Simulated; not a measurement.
# Li2Br2, LDA: a self-consistent calculation at fixed positions

Program: an electronic-structure code (development build), plane waves with its own PAW datasets. The cell is disordered. It was generated, and needn't be a real material.

## Input

Lengths are in Å, energies in eV and positions fractional. Keys for the starting density, mixing and convergence are left out.

```yaml
crystal:
  lattice:
    - [4.821795, 0.615737, -0.211548]
    - [0.886952, 4.33395, -0.39857]
    - [1.013672, 0.366474, 4.564483]
  atoms:
    - { symbol: Li, position: [0.643512, 0.821379, 0.725814] }
    - { symbol: Li, position: [0.5407, 0.233212, 0.225375] }
    - { symbol: Br, position: [0.95284, 0.51584, 0.164869] }
    - { symbol: Br, position: [0.180617, 0.879505, 0.43191] }
kpoints:
  mp_grid: { grid: [4, 4, 4], shift: [0.0, 0.5, 0.5] }
magnetization:
  spin_polarized: false
scf:
  occupations: { method: fermi_dirac }
  lower_state_search: "off"
hamiltonian:
  pseudopotentials: { kind: paw }
  xc: lda
basis:
  ecutwfc: 420
```

## Result

- Free energy: -5794.5182 eV per cell, -1448.6295 eV per atom (its zero depends on the PAW datasets)
- Energy extrapolated to zero smearing: -5794.5182 eV per cell
- Valence electrons: 20
- k-points at the start of the run: 32
- Spin: not polarised

Electrons near each atom are the smooth valence density's integral over a sphere (radii in Å: Li 1.40, Br 1.40). The spheres may overlap, only waves up to 11 Å⁻¹ are summed, and the values aren't ionic charges.

| Atom | Electrons |
|---|---|
| Li 1 | 2.39 |
| Li 2 | 2.47 |
| Br 3 | 6.13 |
| Br 4 | 6.12 |

Long-wave Fourier components of the smooth valence density, as its integral over the cell times exp(-iG·r), in electrons:

| h k l | d, Å | Re | Im |
|---|---|---|---|
| 0 0 1 | 4.610 | -1.98 | -6.26 |
| 1 0 0 | 4.525 | 3.29 | -0.76 |
| 0 1 0 | 4.198 | -0.12 | 3.40 |
| 1 1 0 | 3.744 | -1.84 | -0.89 |
| 1 0 1 | 3.569 | -1.01 | 0.63 |
| 0 1 -1 | 3.150 | -1.47 | -4.67 |
| 1 1 1 | 3.100 | -2.59 | 0.43 |
| 0 1 1 | 3.060 | -5.95 | 0.00 |
| 1 0 -1 | 2.971 | 1.50 | 4.72 |
| 1 1 -1 | 2.744 | -4.16 | 1.72 |
| 1 -1 0 | 2.675 | -2.56 | -3.04 |
| 1 -1 1 | 2.451 | -4.78 | 3.62 |
| 2 1 0 | 2.333 | -0.57 | -4.64 |
| 0 0 2 | 2.305 | -2.79 | -1.20 |

This state isn't known to be the ground state.
